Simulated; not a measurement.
# Fe6Ga6Sc, r2SCAN: a self-consistent calculation at fixed positions

Program: an electronic-structure code (development build), plane waves with its own PAW datasets. The cell matches entry 1524060 of the Crystallography Open Database, at 0.984 times its volume per atom.

## Input

Lengths are in Å, energies in eV and positions fractional. Keys for the starting density, mixing and convergence are left out.

```yaml
crystal:
  lattice:
    - [0.0, 0.0, 4.981438]
    - [4.192304, -4.282803, 2.490719]
    - [4.192304, 4.282803, -2.490719]
  atoms:
    - { symbol: Fe, position: [0.5, 0.757, 0.757] }
    - { symbol: Fe, position: [0.5, 0.243, 0.243] }
    - { symbol: Ga, position: [0.335, 0.165, 0.835] }
    - { symbol: Ga, position: [0.665, 0.835, 0.165] }
    - { symbol: Ga, position: [0.0, 0.336, 0.336] }
    - { symbol: Ga, position: [0.0, 0.664, 0.664] }
    - { symbol: Sc, position: [0.0, 0.0, 0.0] }
    - { symbol: Ga, position: [0.345, 0.655, 0.345] }
    - { symbol: Ga, position: [0.655, 0.345, 0.655] }
    - { symbol: Fe, position: [0.5, 0.0, 0.5] }
    - { symbol: Fe, position: [0.0, 0.0, 0.5] }
    - { symbol: Fe, position: [0.5, 0.5, 0.0] }
    - { symbol: Fe, position: [0.0, 0.5, 0.0] }
kpoints:
  mp_grid: { grid: [4, 3, 3], shift: [0.0, 0.0, 0.0] }
magnetization:
  spin_polarized: false
scf:
  occupations: { method: fermi_dirac }
  lower_state_search: "off"
hamiltonian:
  pseudopotentials: { kind: paw }
  xc: r2scan
basis:
  ecutwfc: 500
```

## Result

- Free energy: -51796.0767 eV per cell, -3984.3136 eV per atom (its zero depends on the PAW datasets)
- Energy extrapolated to zero smearing: -51795.6914 eV per cell
- Valence electrons: 185
- k-points at the start of the run: 14
- Spin: not polarised

Electrons near each atom are the smooth valence density's integral over a sphere (radii in Å: Fe 1.40, Ga 1.40, Sc 1.40). The spheres may overlap, only waves up to 11 Å⁻¹ are summed, and the values aren't ionic charges.

| Atom | Electrons |
|---|---|
| Fe 1 | 16.13 |
| Fe 2 | 16.13 |
| Ga 3 | 12.38 |
| Ga 4 | 12.38 |
| Ga 5 | 12.24 |
| Ga 6 | 12.24 |
| Sc 7 | 9.41 |
| Ga 8 | 12.29 |
| Ga 9 | 12.29 |
| Fe 10 | 16.09 |
| Fe 11 | 16.09 |
| Fe 12 | 16.09 |
| Fe 13 | 16.09 |

Long-wave Fourier components of the smooth valence density, as its integral over the cell times exp(-iG·r), in electrons:

| h k l | d, Å | Re | Im |
|---|---|---|---|
| 0 0 1 | 5.992 | -2.66 | 0.00 |
| 0 1 0 | 5.992 | -2.66 | 0.00 |
| 1 0 0 | 4.306 | -20.4 | 0.00 |
| 1 1 -1 | 4.306 | -20.4 | 0.00 |
| 0 1 -1 | 4.283 | -15.6 | 0.00 |
| 1 0 -1 | 4.283 | -4.11 | 0.00 |
| 1 1 0 | 4.283 | -4.11 | 0.00 |
| 0 1 1 | 4.192 | -39.8 | 0.00 |
| 1 0 1 | 3.028 | -2.04 | 0.00 |
| 1 1 -2 | 3.028 | -2.04 | 0.00 |
| 1 2 -1 | 3.028 | -2.04 | 0.00 |
| 1 -1 0 | 3.028 | -2.04 | 0.00 |
| 1 0 -2 | 3.004 | 1.05 | 0.00 |
| 1 1 1 | 3.004 | 1.06 | 0.00 |

This state isn't known to be the ground state.
